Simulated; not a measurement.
# Cs2PdC2, PBE: a self-consistent calculation at fixed positions

Program: an electronic-structure code (development build), plane waves with its own PAW datasets. The cell is strained, with displaced atoms. It was generated, and needn't be a real material.

## Input

Lengths are in Å, energies in eV and positions fractional. Keys for the starting density, mixing and convergence are left out.

```yaml
crystal:
  lattice:
    - [2.818018, 4.850392, -0.00581]
    - [-2.817748, 4.850237, 0.047906]
    - [-0.050602, 0.022895, 5.281185]
  atoms:
    - { symbol: Cs, position: [0.330261, 0.334705, 0.275004] }
    - { symbol: Cs, position: [0.667721, 0.66858, 0.727305] }
    - { symbol: Pd, position: [0.994944, 0.004695, 0.994274] }
    - { symbol: C, position: [0.004968, 0.994245, 0.383429] }
    - { symbol: C, position: [0.998907, 0.002689, 0.621283] }
kpoints:
  mp_grid: { grid: [4, 4, 4], shift: [0.5, 0.5, 0.5] }
magnetization:
  spin_polarized: false
scf:
  occupations: { method: fermi_dirac }
  lower_state_search: "off"
hamiltonian:
  pseudopotentials: { kind: paw }
  xc: pbe
basis:
  ecutwfc: 420
```

## Result

- Free energy: -18816.1116 eV per cell, -3763.2223 eV per atom (its zero depends on the PAW datasets)
- Energy extrapolated to zero smearing: -18816.1115 eV per cell
- Valence electrons: 44
- k-points at the start of the run: 32
- Spin: not polarised

Electrons near each atom are the smooth valence density's integral over a sphere (radii in Å: Cs 1.40, Pd 1.40, C 1.06). The spheres may overlap, only waves up to 11 Å⁻¹ are summed, and the values aren't ionic charges.

| Atom | Electrons |
|---|---|
| Cs 1 | 6.70 |
| Cs 2 | 6.70 |
| Pd 3 | 17.54 |
| C 4 | 4.26 |
| C 5 | 4.31 |

Long-wave Fourier components of the smooth valence density, as its integral over the cell times exp(-iG·r), in electrons:

| h k l | d, Å | Re | Im |
|---|---|---|---|
| 0 0 1 | 5.280 | 8.73 | 0.65 |
| 1 0 0 | 4.873 | 16.4 | 0.37 |
| 0 1 0 | 4.872 | 16.3 | -0.33 |
| 1 1 0 | 4.850 | 16.2 | 0.04 |
| 0 1 1 | 3.619 | 2.76 | 0.22 |
| 1 0 -1 | 3.603 | 16.9 | 0.04 |
| 1 1 1 | 3.587 | 16.7 | 0.49 |
| 1 0 1 | 3.559 | 2.57 | 1.01 |
| 1 1 -1 | 3.557 | 2.78 | -0.51 |
| 0 1 -1 | 3.544 | 16.4 | -0.98 |
| 1 -1 0 | 2.817 | 20.4 | 0.67 |
| 2 1 0 | 2.805 | 20.3 | 0.32 |
| 1 2 0 | 2.804 | 20.3 | -0.34 |
| 0 0 2 | 2.640 | 6.59 | 0.83 |

This state isn't known to be the ground state.
